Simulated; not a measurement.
# SeO2Gd2, PBE: a self-consistent calculation at fixed positions

Program: an electronic-structure code (development build), plane waves with its own PAW datasets. The cell matches entry 2310835 of the Crystallography Open Database, at 0.988 times its volume per atom.

## Input

Lengths are in Å, energies in eV and positions fractional. Keys for the starting density, mixing and convergence are left out.

```yaml
crystal:
  lattice:
    - [3.857812, 0.0, 0.0]
    - [-1.928906, 3.340967, 0.0]
    - [0.0, 0.0, 6.827122]
  atoms:
    - { symbol: Se, position: [0.0, 0.0, 0.0] }
    - { symbol: O, position: [0.3333, 0.6667, 0.62] }
    - { symbol: O, position: [0.6667, 0.3333, 0.38] }
    - { symbol: Gd, position: [0.3333, 0.6667, 0.29] }
    - { symbol: Gd, position: [0.6667, 0.3333, 0.71] }
kpoints:
  mp_grid: { grid: [5, 5, 3], shift: [0.0, 0.0, 0.0] }
magnetization:
  spin_polarized: false
scf:
  occupations: { method: fermi_dirac }
  lower_state_search: "off"
hamiltonian:
  pseudopotentials: { kind: paw }
  xc: pbe
basis:
  ecutwfc: 420
```

## Result

- Free energy: -25263.7123 eV per cell, -5052.7425 eV per atom (its zero depends on the PAW datasets)
- Energy extrapolated to zero smearing: -25262.9697 eV per cell
- Valence electrons: 64
- k-points at the start of the run: 24
- Spin: not polarised

Electrons near each atom are the smooth valence density's integral over a sphere (radii in Å: Se 1.40, O 0.95, Gd 1.40). The spheres may overlap, only waves up to 11 Å⁻¹ are summed, and the values aren't ionic charges.

| Atom | Electrons |
|---|---|
| Se 1 | 15.14 |
| O 2 | 5.68 |
| O 3 | 5.68 |
| Gd 4 | 15.94 |
| Gd 5 | 15.94 |

Long-wave Fourier components of the smooth valence density, as its integral over the cell times exp(-iG·r), in electrons:

| h k l | d, Å | Re | Im |
|---|---|---|---|
| 0 0 1 | 6.827 | -1.43 | 0.00 |
| 0 0 2 | 3.414 | -7.94 | 0.00 |
| 0 1 0 | 3.341 | -4.65 | 0.00 |
| 1 0 0 | 3.341 | -4.65 | 0.00 |
| 1 -1 0 | 3.341 | -4.67 | 0.00 |
| 0 1 1 | 3.001 | 29.1 | 0.00 |
| 0 1 -1 | 3.001 | 4.63 | 0.00 |
| 1 0 1 | 3.001 | 4.63 | 0.00 |
| 1 0 -1 | 3.001 | 29.1 | 0.00 |
| 1 -1 1 | 3.001 | 29.1 | 0.00 |
| 1 -1 -1 | 3.001 | 4.64 | 0.00 |
| 0 1 2 | 2.388 | 15.8 | 0.00 |
| 0 1 -2 | 2.388 | 16.7 | 0.00 |
| 1 0 2 | 2.388 | 16.7 | 0.00 |

This state isn't known to be the ground state.
